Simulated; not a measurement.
# Cu2Al2Br8, r2SCAN: a self-consistent calculation at fixed positions

Program: an electronic-structure code (development build), plane waves with its own PAW datasets. The cell is a crystal's, with a point defect. It was generated, and needn't be a real material.

## Input

Lengths are in Å, energies in eV and positions fractional. Keys for the starting density, mixing and convergence are left out.

```yaml
crystal:
  lattice:
    - [5.670283, -0.006632, -0.016329]
    - [-0.006632, 5.723832, 0.028999]
    - [-0.030209, 0.053649, 10.247448]
  atoms:
    - { symbol: Cu, position: [0.512923, 0.473556, 0.478313] }
    - { symbol: Cu, position: [0.50775, 0.519728, 0.984946] }
    - { symbol: Al, position: [0.516605, 0.993938, 0.248125] }
    - { symbol: Br, position: [0.993505, 0.474615, 0.746033] }
    - { symbol: Br, position: [0.745983, 0.259002, 0.385128] }
    - { symbol: Br, position: [0.255961, 0.313467, 0.638231] }
    - { symbol: Br, position: [0.221856, 0.804431, 0.377749] }
    - { symbol: Br, position: [0.780512, 0.75402, 0.60515] }
    - { symbol: Br, position: [0.721451, 0.721109, 0.126997] }
    - { symbol: Br, position: [0.276235, 0.690237, 0.854688] }
    - { symbol: Br, position: [0.237906, 0.270308, 0.126585] }
    - { symbol: Al, position: [0.772881, 0.307553, 0.876848] }
kpoints:
  mp_grid: { grid: [3, 3, 2], shift: [0.0, 0.0, 0.0] }
magnetization:
  spin_polarized: false
scf:
  occupations: { method: fermi_dirac }
  lower_state_search: "off"
hamiltonian:
  pseudopotentials: { kind: paw }
  xc: r2scan
basis:
  ecutwfc: 500
```

## Result

- Free energy: -36683.7831 eV per cell, -3056.9819 eV per atom (its zero depends on the PAW datasets)
- Energy extrapolated to zero smearing: -36683.7388 eV per cell
- Valence electrons: 100
- k-points at the start of the run: 10
- Spin: not polarised

Electrons near each atom are the smooth valence density's integral over a sphere (radii in Å: Cu 1.40, Al 1.40, Br 1.40). The spheres may overlap, only waves up to 11 Å⁻¹ are summed, and the values aren't ionic charges.

| Atom | Electrons |
|---|---|
| Cu 1 | 18.76 |
| Cu 2 | 19.07 |
| Al 3 | 2.05 |
| Br 4 | 6.89 |
| Br 5 | 6.40 |
| Br 6 | 6.40 |
| Br 7 | 6.12 |
| Br 8 | 6.21 |
| Br 9 | 6.26 |
| Br 10 | 6.50 |
| Br 11 | 6.11 |
| Al 12 | 2.33 |

Long-wave Fourier components of the smooth valence density, as the integral over the cell of the density times exp(-iG·r), in electrons:

| h k l | d, Å | Re | Im |
|---|---|---|---|
| 0 0 1 | 10.247 | -4.04 | 0.96 |
| 0 1 0 | 5.724 | -42.8 | 2.16 |
| 1 0 0 | 5.670 | -30.8 | -0.97 |
| 0 0 2 | 5.123 | 26.6 | 4.07 |
| 0 1 1 | 5.019 | -4.87 | -2.78 |
| 0 1 -1 | 4.975 | -0.46 | 14.6 |
| 1 0 -1 | 4.973 | -5.59 | -10.3 |
| 1 0 1 | 4.949 | 1.11 | 3.07 |
| 1 -1 0 | 4.033 | 30.7 | -1.18 |
| 1 1 0 | 4.024 | 24.4 | -1.40 |
| 0 1 2 | 3.837 | -28.8 | -5.01 |
| 1 0 -2 | 3.812 | -35.9 | 12.5 |
| 0 1 -2 | 3.798 | -24.8 | 5.41 |
| 1 0 2 | 3.791 | -31.1 | -2.79 |

This state isn't known to be the ground state.
